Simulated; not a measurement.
# CsI, PBE: a self-consistent calculation at fixed positions

Program: an electronic-structure code (development build), plane waves with its own PAW datasets. The system is an isolated atom, molecule or cluster in a periodic box.

## Input

Lengths are in Å, energies in eV and positions fractional. Keys for the starting density, mixing and convergence are left out.

```yaml
crystal:
  lattice:
    - [7.561248, 0.0, 0.0]
    - [0.0, 9.672711, 0.0]
    - [0.0, 0.0, 11.670827]
  atoms:
    - { symbol: Cs, position: [0.879745, 0.176109, 0.6431] }
    - { symbol: I, position: [0.177549, 0.506542, 0.415596] }
kpoints:
  mp_grid: { grid: [1, 1, 1], shift: [0.0, 0.0, 0.0] }
magnetization:
  spin_polarized: false
scf:
  occupations: { method: fermi_dirac }
  lower_state_search: "off"
hamiltonian:
  pseudopotentials: { kind: paw }
  xc: pbe
basis:
  ecutwfc: 420
```

## Result

- Free energy: -13184.6100 eV per cell, -6592.3050 eV per atom (its zero depends on the PAW datasets)
- Energy extrapolated to zero smearing: -13184.6064 eV per cell
- Valence electrons: 26
- k-points at the start of the run: 1
- Spin: not polarised

Electrons near each atom are the smooth valence density's integral over a sphere (radii in Å: Cs 1.40, I 1.40). The spheres may overlap, only waves up to 11 Å⁻¹ are summed, and the values aren't ionic charges.

| Atom | Electrons |
|---|---|
| Cs 1 | 6.65 |
| I 2 | 15.06 |

Long-wave Fourier components of the smooth valence density, as its integral over the cell times exp(-iG·r), in electrons:

| h k l | d, Å | Re | Im |
|---|---|---|---|
| 0 0 1 | 11.671 | -19.4 | -2.56 |
| 0 1 0 | 9.673 | -13.3 | -5.99 |
| 1 0 0 | 7.561 | 12.1 | -9.55 |
| 0 1 1 | 7.447 | 16.9 | 13.7 |
| 0 1 -1 | 7.447 | 6.66 | -7.06 |
| 1 0 1 | 6.346 | -19.2 | 9.40 |
| 1 0 -1 | 6.346 | 1.61 | 8.73 |
| 1 1 0 | 5.957 | -0.15 | 11.5 |
| 1 -1 0 | 5.957 | -8.91 | 19.2 |
| 0 0 2 | 5.835 | 5.89 | 6.76 |
| 1 1 1 | 5.306 | 9.74 | -2.74 |
| 1 1 -1 | 5.306 | -6.57 | -17.4 |
| 1 -1 1 | 5.306 | 8.80 | -12.3 |
| 1 -1 -1 | 5.306 | 5.07 | -16.5 |

This state isn't known to be the ground state.
